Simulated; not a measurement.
# S8Tb4K2Cu2, PBE: a self-consistent calculation at fixed positions

Program: an electronic-structure code (development build), plane waves with its own PAW datasets. The cell matches entry 1533262 of the Crystallography Open Database, at 1.033 times its volume per atom.

## Input

Lengths are in Å, energies in eV and positions fractional. Keys for the starting density, mixing and convergence are left out.

```yaml
crystal:
  lattice:
    - [4.011262, 0.0, 0.0]
    - [2.005631, -6.785501, 0.0]
    - [0.0, 0.0, -13.860027]
  atoms:
    - { symbol: S, position: [0.43253, 0.13494, 0.75] }
    - { symbol: S, position: [0.56747, 0.86506, 0.25] }
    - { symbol: Tb, position: [0.36587, 0.26826, 0.93709] }
    - { symbol: Tb, position: [0.63413, 0.73174, 0.43709] }
    - { symbol: Tb, position: [0.63413, 0.73174, 0.06291] }
    - { symbol: Tb, position: [0.36587, 0.26826, 0.56291] }
    - { symbol: K, position: [0.1095, 0.781, 0.75] }
    - { symbol: K, position: [0.8905, 0.219, 0.25] }
    - { symbol: Cu, position: [0.83765, 0.3247, 0.75] }
    - { symbol: Cu, position: [0.16235, 0.6753, 0.25] }
    - { symbol: S, position: [0.26412, 0.47176, 0.38886] }
    - { symbol: S, position: [0.73588, 0.52824, 0.88886] }
    - { symbol: S, position: [0.73588, 0.52824, 0.61114] }
    - { symbol: S, position: [0.26412, 0.47176, 0.11114] }
    - { symbol: S, position: [0.0, 0.0, 0.0] }
    - { symbol: S, position: [0.0, 0.0, 0.5] }
kpoints:
  mp_grid: { grid: [5, 3, 2], shift: [0.0, 0.5, 0.5] }
magnetization:
  spin_polarized: false
scf:
  occupations: { method: gaussian, width: 0.1361 }
  lower_state_search: "off"
hamiltonian:
  pseudopotentials: { kind: paw }
  xc: pbe
basis:
  ecutwfc: 420
```

## Result

- Free energy: -63321.0738 eV per cell, -3957.5671 eV per atom (its zero depends on the PAW datasets)
- Energy extrapolated to zero smearing: -63320.3974 eV per cell
- Valence electrons: 180
- k-points at the start of the run: 8
- Spin: not polarised

Electrons near each atom are the smooth valence density's integral over a sphere (radii in Å: S 1.32, Tb 1.40, K 1.40, Cu 1.40). The spheres may overlap, only waves up to 11 Å⁻¹ are summed, and the values aren't ionic charges.

| Atom | Electrons |
|---|---|
| S 1 | 5.40 |
| S 2 | 5.40 |
| Tb 3 | 16.83 |
| Tb 4 | 16.83 |
| Tb 5 | 16.83 |
| Tb 6 | 16.83 |
| K 7 | 7.85 |
| K 8 | 7.85 |
| Cu 9 | 18.60 |
| Cu 10 | 18.60 |
| S 11 | 5.39 |
| S 12 | 5.39 |
| S 13 | 5.39 |
| S 14 | 5.39 |
| S 15 | 5.32 |
| S 16 | 5.32 |

Long-wave Fourier components of the smooth valence density, as its integral over the cell times exp(-iG·r), in electrons:

| h k l | d, Å | Re | Im |
|---|---|---|---|
| 0 0 2 | 6.930 | -0.26 | 0.00 |
| 0 1 0 | 6.785 | -24.0 | 0.00 |
| 0 1 1 | 6.094 | 46.9 | 0.00 |
| 0 1 -1 | 6.094 | -46.9 | 0.00 |
| 0 1 2 | 4.848 | 7.71 | 0.00 |
| 0 1 -2 | 4.848 | 7.71 | 0.00 |
| 1 0 0 | 3.847 | -10.7 | 0.00 |
| 1 1 0 | 3.847 | -10.7 | 0.00 |
| 0 1 3 | 3.819 | 25.7 | 0.00 |
| 0 1 -3 | 3.819 | -25.7 | 0.00 |
| 1 0 1 | 3.707 | -10.2 | 0.00 |
| 1 0 -1 | 3.707 | 10.2 | 0.00 |
| 1 1 1 | 3.707 | 10.2 | 0.00 |
| 1 1 -1 | 3.707 | -10.2 | 0.00 |

This state isn't known to be the ground state.
